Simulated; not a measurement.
# Ba2Si2Zn2As3Sb3, PBE: a self-consistent calculation at fixed positions

Program: an electronic-structure code (development build), plane waves with its own PAW datasets. The cell is a stack of two films. It was generated, and needn't be a real material.

## Input

Lengths are in Å, energies in eV and positions fractional. Keys for the starting density, mixing and convergence are left out.

```yaml
crystal:
  lattice:
    - [4.295324, 0.115708, -0.02794]
    - [2.047452, -3.551928, -0.013602]
    - [-0.137332, -0.002088, 21.096754]
  atoms:
    - { symbol: Ba, position: [0.415107, 0.874761, 0.332792] }
    - { symbol: Ba, position: [0.443336, 0.801048, 0.055431] }
    - { symbol: Si, position: [0.623587, 0.266285, 0.455692] }
    - { symbol: Si, position: [0.07159, 0.629177, 0.197127] }
    - { symbol: Zn, position: [0.81286, 0.163854, 0.181352] }
    - { symbol: Zn, position: [0.109461, 0.50744, 0.447803] }
    - { symbol: As, position: [0.236439, 0.766516, 0.652656] }
    - { symbol: As, position: [0.903274, 0.541351, 0.799748] }
    - { symbol: As, position: [0.471741, 0.227672, 0.944504] }
    - { symbol: Sb, position: [0.854536, 0.49472, 0.550232] }
    - { symbol: Sb, position: [0.47589, 0.168736, 0.714595] }
    - { symbol: Sb, position: [0.123251, 0.79643, 0.873699] }
kpoints:
  mp_grid: { grid: [5, 5, 1], shift: [0.5, 0.0, 0.5] }
magnetization:
  spin_polarized: false
scf:
  occupations: { method: fermi_dirac }
  lower_state_search: "off"
hamiltonian:
  pseudopotentials: { kind: paw }
  xc: pbe
basis:
  ecutwfc: 420
```

## Result

- Free energy: -53826.9913 eV per cell, -4485.5826 eV per atom (its zero depends on the PAW datasets)
- Energy extrapolated to zero smearing: -53826.8847 eV per cell
- Valence electrons: 142
- k-points at the start of the run: 13
- Spin: not polarised

Electrons near each atom are the smooth valence density's integral over a sphere (radii in Å: Ba 1.40, Si 1.40, Zn 1.40, As 1.40, Sb 1.40). The spheres may overlap, only waves up to 11 Å⁻¹ are summed, and the values aren't ionic charges.

| Atom | Electrons |
|---|---|
| Ba 1 | 7.35 |
| Ba 2 | 7.39 |
| Si 3 | 3.63 |
| Si 4 | 3.47 |
| Zn 5 | 11.54 |
| Zn 6 | 11.78 |
| As 7 | 13.98 |
| As 8 | 14.15 |
| As 9 | 14.05 |
| Sb 10 | 13.07 |
| Sb 11 | 13.07 |
| Sb 12 | 13.22 |

Long-wave Fourier components of the smooth valence density, as its integral over the cell times exp(-iG·r), in electrons:

| h k l | d, Å | Re | Im |
|---|---|---|---|
| 0 0 1 | 21.095 | -1.41 | 29.8 |
| 0 0 2 | 10.548 | -2.92 | 3.77 |
| 0 0 3 | 7.032 | -10.0 | 3.44 |
| 0 0 4 | 5.274 | -3.57 | 19.6 |
| 0 0 5 | 4.219 | -1.27 | 1.05 |
| 1 0 0 | 3.779 | 5.10 | -8.47 |
| 1 0 -1 | 3.727 | -23.4 | 0.14 |
| 1 0 1 | 3.712 | -1.94 | 2.94 |
| 0 1 0 | 3.606 | -11.4 | 3.07 |
| 1 1 0 | 3.602 | -4.03 | 12.5 |
| 1 0 -2 | 3.570 | -10.8 | -8.41 |
| 1 1 -1 | 3.557 | 18.5 | 19.0 |
| 0 1 -1 | 3.554 | 26.5 | 2.24 |
| 0 1 1 | 3.554 | 10.0 | -14.7 |

This state isn't known to be the ground state.
